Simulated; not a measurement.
# Ge4Cu2Be4, HSE06: a self-consistent calculation at fixed positions

Program: an electronic-structure code (development build), plane waves with its own PAW datasets. The cell is a known structure type with other elements put in, at an estimated volume. It was generated, and needn't be a real material.

## Input

Lengths are in Å, energies in eV and positions fractional. Keys for the starting density, mixing and convergence are left out.

```yaml
crystal:
  lattice:
    - [3.738131, 0.0, 0.0]
    - [0.0, 3.738131, 0.0]
    - [0.0, 0.0, 9.224444]
  atoms:
    - { symbol: Ge, position: [0.25, 0.25, 0.368] }
    - { symbol: Ge, position: [0.75, 0.75, 0.632] }
    - { symbol: Cu, position: [0.25, 0.25, 0.749] }
    - { symbol: Cu, position: [0.75, 0.75, 0.251] }
    - { symbol: Be, position: [0.25, 0.25, 0.108] }
    - { symbol: Be, position: [0.75, 0.75, 0.892] }
    - { symbol: Ge, position: [0.75, 0.25, 0.0] }
    - { symbol: Ge, position: [0.25, 0.75, 0.0] }
    - { symbol: Be, position: [0.75, 0.25, 0.5] }
    - { symbol: Be, position: [0.25, 0.75, 0.5] }
kpoints:
  mp_grid: { grid: [3, 3, 1], shift: [0, 0, 0] }
magnetization:
  spin_polarized: false
scf:
  occupations: { method: fermi_dirac }
hamiltonian:
  pseudopotentials: { kind: paw }
  xc: hse06
basis:
  ecutwfc: 420
```

## Result

The hybrid ran on the mesh above. Its free energy and density were then corrected to a 5×5×2 mesh, by adding the change that a PBE run showed between the two meshes.

- Free energy: -30796.5397 eV per cell, -3079.6540 eV per atom (its zero depends on the PAW datasets)
- Valence electrons: 102
- k-points at the start of the run: 3
- Spin: not polarised

Electrons near each atom are the smooth valence density's integral over a sphere (radii in Å: Ge 1.40, Cu 1.40, Be 1.31). The spheres may overlap, only waves up to 11 Å⁻¹ are summed, and the values aren't ionic charges.

| Atom | Electrons |
|---|---|
| Ge 1 | 13.29 |
| Ge 2 | 13.29 |
| Cu 3 | 18.21 |
| Cu 4 | 18.21 |
| Be 5 | 2.69 |
| Be 6 | 2.69 |
| Ge 7 | 13.67 |
| Ge 8 | 13.67 |
| Be 9 | 2.24 |
| Be 10 | 2.24 |

Long-wave Fourier components of the smooth valence density, as its integral over the cell times exp(-iG·r), in electrons:

| h k l | d, Å | Re | Im |
|---|---|---|---|
| 0 0 1 | 9.224 | 7.62 | 0.00 |
| 0 0 2 | 4.612 | -9.38 | 0.00 |
| 0 1 1 | 3.465 | 14.4 | 0.00 |
| 0 1 -1 | 3.465 | -14.4 | 0.00 |
| 1 0 1 | 3.465 | 14.4 | 0.00 |
| 1 0 -1 | 3.465 | -14.4 | 0.00 |
| 0 0 3 | 3.075 | 33.9 | 0.00 |
| 0 1 2 | 2.904 | 17.4 | 0.00 |
| 0 1 -2 | 2.904 | -17.4 | 0.00 |
| 1 0 2 | 2.904 | 17.4 | 0.00 |
| 1 0 -2 | 2.904 | -17.4 | 0.00 |
| 1 1 0 | 2.643 | -27.5 | 0.00 |
| 1 -1 0 | 2.643 | 27.5 | 0.00 |
| 1 1 1 | 2.541 | 28.2 | 0.00 |

This state isn't known to be the ground state.
